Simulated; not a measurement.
# OS, r2SCAN: a self-consistent calculation at fixed positions

Program: an electronic-structure code (development build), plane waves with its own PAW datasets. The system is an isolated atom, molecule or cluster in a periodic box.

## Input

Lengths are in Å, energies in eV and positions fractional. Keys for the starting density, mixing and convergence are left out.

```yaml
crystal:
  lattice:
    - [9.215104, 0.0, 0.0]
    - [0.0, 9.447913, 0.0]
    - [0.0, 0.0, 10.819936]
  atoms:
    - { symbol: O, position: [0.486218625, 0.483289938, 0.440873788], spin: 1.0 }
    - { symbol: S, position: [0.513781375, 0.516710062, 0.559126212], spin: 1.0 }
kpoints:
  mp_grid: { grid: [1, 1, 1], shift: [0.0, 0.0, 0.0] }
magnetization:
  spin_polarized: true
scf:
  occupations: { method: gaussian, width: 0.0349 }
hamiltonian:
  pseudopotentials: { kind: paw }
  xc: r2scan
basis:
  ecutwfc: 500
```

## Result

- Free energy: -1471.0823 eV per cell, -735.5412 eV per atom (its zero depends on the PAW datasets)
- Energy extrapolated to zero smearing: -1471.0823 eV per cell
- Valence electrons: 12
- k-points at the start of the run: 1
- Spin: collinear
- Total spin moment of the cell: about 2.0 μB

Electrons near each atom are the smooth valence density's integral over a sphere (radii in Å: O 0.95, S 1.32). The spheres may overlap, only waves up to 11 Å⁻¹ are summed, and the values aren't ionic charges. The spin moments are the program's own, from other spheres that don't overlap.

| Atom | Electrons | Spin moment, μB |
|---|---|---|
| O 1 | 6.02 | 0.43 |
| S 2 | 6.84 | 0.17 |

Long-wave Fourier components of the smooth valence density, as its integral over the cell times exp(-iG·r), in electrons:

| h k l | d, Å | Re | Im |
|---|---|---|---|
| 0 0 1 | 10.820 | -10.6 | -0.19 |
| 0 1 0 | 9.448 | -11.2 | -0.07 |
| 1 0 0 | 9.215 | -11.2 | -0.06 |
| 0 1 1 | 7.117 | 9.54 | 0.35 |
| 0 1 -1 | 7.117 | 10.4 | -0.21 |
| 1 0 1 | 7.016 | 9.60 | 0.35 |
| 1 0 -1 | 7.016 | 10.3 | -0.23 |
| 1 1 0 | 6.597 | 10.4 | 0.17 |
| 1 -1 0 | 6.597 | 10.6 | -0.02 |
| 1 1 1 | 5.633 | -8.52 | -0.54 |
| 1 1 -1 | 5.633 | -9.95 | 0.19 |
| 1 -1 1 | 5.633 | -9.48 | -0.36 |
| 1 -1 -1 | 5.633 | -9.35 | 0.40 |
| 0 0 2 | 5.410 | 7.26 | 0.68 |

This state isn't known to be the ground state.
